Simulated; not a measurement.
# Br4Cu4Se4Hg4, a composed functional: a self-consistent calculation at fixed positions

Program: an electronic-structure code (development build), plane waves with its own PAW datasets. The cell matches entry 1534975 of the Crystallography Open Database, at 0.995 times its volume per atom.

## Input

Lengths are in Å, energies in eV and positions fractional. Keys for the starting density, mixing and convergence are left out.

```yaml
crystal:
  lattice:
    - [10.183226, 0.0, 0.0]
    - [0.0, 4.304487, 0.0]
    - [0.0, 0.0, 9.239873]
  atoms:
    - { symbol: Br, position: [0.25, 0.0, 0.4623] }
    - { symbol: Br, position: [0.75, 0.0, 0.5377] }
    - { symbol: Cu, position: [0.0925, 0.0, 0.2163] }
    - { symbol: Cu, position: [0.4075, 0.0, 0.2163] }
    - { symbol: Cu, position: [0.5925, 0.0, 0.7837] }
    - { symbol: Cu, position: [0.9075, 0.0, 0.7837] }
    - { symbol: Br, position: [0.25, 0.0, 0.0188] }
    - { symbol: Br, position: [0.75, 0.0, 0.9812] }
    - { symbol: Se, position: [0.0078, 0.5, 0.7659] }
    - { symbol: Se, position: [0.4922, 0.5, 0.7659] }
    - { symbol: Se, position: [0.5078, 0.5, 0.2341] }
    - { symbol: Se, position: [0.9922, 0.5, 0.2341] }
    - { symbol: Hg, position: [0.25, 0.5, 0.78217] }
    - { symbol: Hg, position: [0.75, 0.5, 0.21783] }
    - { symbol: Hg, position: [0.0, 0.5, 0.5] }
    - { symbol: Hg, position: [0.5, 0.5, 0.5] }
kpoints:
  mp_grid: { grid: [2, 4, 2], shift: [0.5, 0.0, 0.0] }
magnetization:
  spin_polarized: false
scf:
  occupations: { method: fermi_dirac, width: 0.0409 }
  lower_state_search: "off"
hamiltonian:
  pseudopotentials: { kind: paw }
  xc:
    exchange: { pbe: { weight: 1.0, kappa: 0.999, mu: 0.2123 } }
    correlation: pbesol
basis:
  ecutwfc: 420
```

## Result

- Free energy: -114862.6439 eV per cell, -7178.9152 eV per atom (its zero depends on the PAW datasets)
- Energy extrapolated to zero smearing: -114862.6439 eV per cell
- Valence electrons: 248
- k-points at the start of the run: 6
- Spin: not polarised

Electrons near each atom are the smooth valence density's integral over a sphere (radii in Å: Br 1.40, Cu 1.40, Se 1.40, Hg 1.40). The spheres may overlap, only waves up to 11 Å⁻¹ are summed, and the values aren't ionic charges.

| Atom | Electrons |
|---|---|
| Br 1 | 6.02 |
| Br 2 | 6.02 |
| Cu 3 | 18.50 |
| Cu 4 | 18.50 |
| Cu 5 | 18.50 |
| Cu 6 | 18.50 |
| Br 7 | 6.15 |
| Br 8 | 6.15 |
| Se 9 | 15.22 |
| Se 10 | 15.22 |
| Se 11 | 15.22 |
| Se 12 | 15.22 |
| Hg 13 | 18.63 |
| Hg 14 | 18.63 |
| Hg 15 | 18.62 |
| Hg 16 | 18.62 |

Long-wave Fourier components of the smooth valence density, as its integral over the cell times exp(-iG·r), in electrons:

| h k l | d, Å | Re | Im |
|---|---|---|---|
| 0 0 1 | 9.240 | -8.39 | 0.00 |
| 1 0 1 | 6.843 | -4.48 | 0.00 |
| 1 0 -1 | 6.843 | 4.48 | 0.00 |
| 2 0 0 | 5.092 | 61.2 | 0.00 |
| 0 0 2 | 4.620 | -92.7 | 0.00 |
| 2 0 1 | 4.459 | -27.4 | 0.00 |
| 2 0 -1 | 4.459 | -27.4 | 0.00 |
| 0 1 0 | 4.304 | -30.1 | 0.00 |
| 1 0 2 | 4.207 | -0.19 | 0.00 |
| 1 0 -2 | 4.207 | 0.19 | 0.00 |
| 0 1 1 | 3.902 | 32.5 | 0.00 |
| 0 1 -1 | 3.902 | 32.5 | 0.00 |
| 1 1 1 | 3.644 | -66.8 | 0.00 |
| 1 1 -1 | 3.644 | 66.8 | 0.00 |

This state isn't known to be the ground state.
